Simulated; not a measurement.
# MnNSc3, r2SCAN: a self-consistent calculation at fixed positions

Program: an electronic-structure code (development build), plane waves with its own PAW datasets. The cell is a known structure type with other elements put in, at an estimated volume. It was generated, and needn't be a real material.

## Input

Lengths are in Å, energies in eV and positions fractional. Keys for the starting density, mixing and convergence are left out.

```yaml
crystal:
  lattice:
    - [4.213388, 0.0, 0.0]
    - [0.0, 4.213388, 0.0]
    - [0.0, 0.0, 4.213388]
  atoms:
    - { symbol: Mn, position: [0.0, 0.0, 0.0] }
    - { symbol: "N", position: [0.5, 0.5, 0.5] }
    - { symbol: Sc, position: [0.5, 0.5, 0.0] }
    - { symbol: Sc, position: [0.0, 0.5, 0.5] }
    - { symbol: Sc, position: [0.5, 0.0, 0.5] }
kpoints:
  mp_grid: { grid: [4, 4, 4], shift: [0.0, 0.0, 0.0] }
magnetization:
  spin_polarized: false
scf:
  occupations: { method: fermi_dirac, width: 0.0339 }
  lower_state_search: "off"
hamiltonian:
  pseudopotentials: { kind: paw }
  xc: r2scan
basis:
  ecutwfc: 500
```

## Result

- Free energy: -10712.9138 eV per cell, -2142.5828 eV per atom (its zero depends on the PAW datasets)
- Energy extrapolated to zero smearing: -10712.9044 eV per cell
- Valence electrons: 53
- k-points at the start of the run: 10
- Spin: not polarised

Electrons near each atom are the smooth valence density's integral over a sphere (radii in Å: Mn 1.40, N 1.02, Sc 1.40). The spheres may overlap, only waves up to 11 Å⁻¹ are summed, and the values aren't ionic charges.

| Atom | Electrons |
|---|---|
| Mn 1 | 14.40 |
| N 2 | 5.19 |
| Sc 3 | 9.96 |
| Sc 4 | 9.96 |
| Sc 5 | 9.96 |

Long-wave Fourier components of the smooth valence density, as its integral over the cell times exp(-iG·r), in electrons:

| h k l | d, Å | Re | Im |
|---|---|---|---|
| 0 0 1 | 4.213 | 0.15 | 0.00 |
| 0 1 0 | 4.213 | 0.15 | 0.00 |
| 1 0 0 | 4.213 | 0.15 | 0.00 |
| 0 1 1 | 2.979 | 7.54 | 0.00 |
| 0 1 -1 | 2.979 | 7.54 | 0.00 |
| 1 0 1 | 2.979 | 7.54 | 0.00 |
| 1 0 -1 | 2.979 | 7.54 | 0.00 |
| 1 1 0 | 2.979 | 7.54 | 0.00 |
| 1 -1 0 | 2.979 | 7.54 | 0.00 |
| 1 1 1 | 2.433 | 21.5 | 0.00 |
| 1 1 -1 | 2.433 | 21.5 | 0.00 |
| 1 -1 1 | 2.433 | 21.5 | 0.00 |
| 1 -1 -1 | 2.433 | 21.5 | 0.00 |
| 0 0 2 | 2.107 | 23.4 | 0.00 |

This state isn't known to be the ground state.
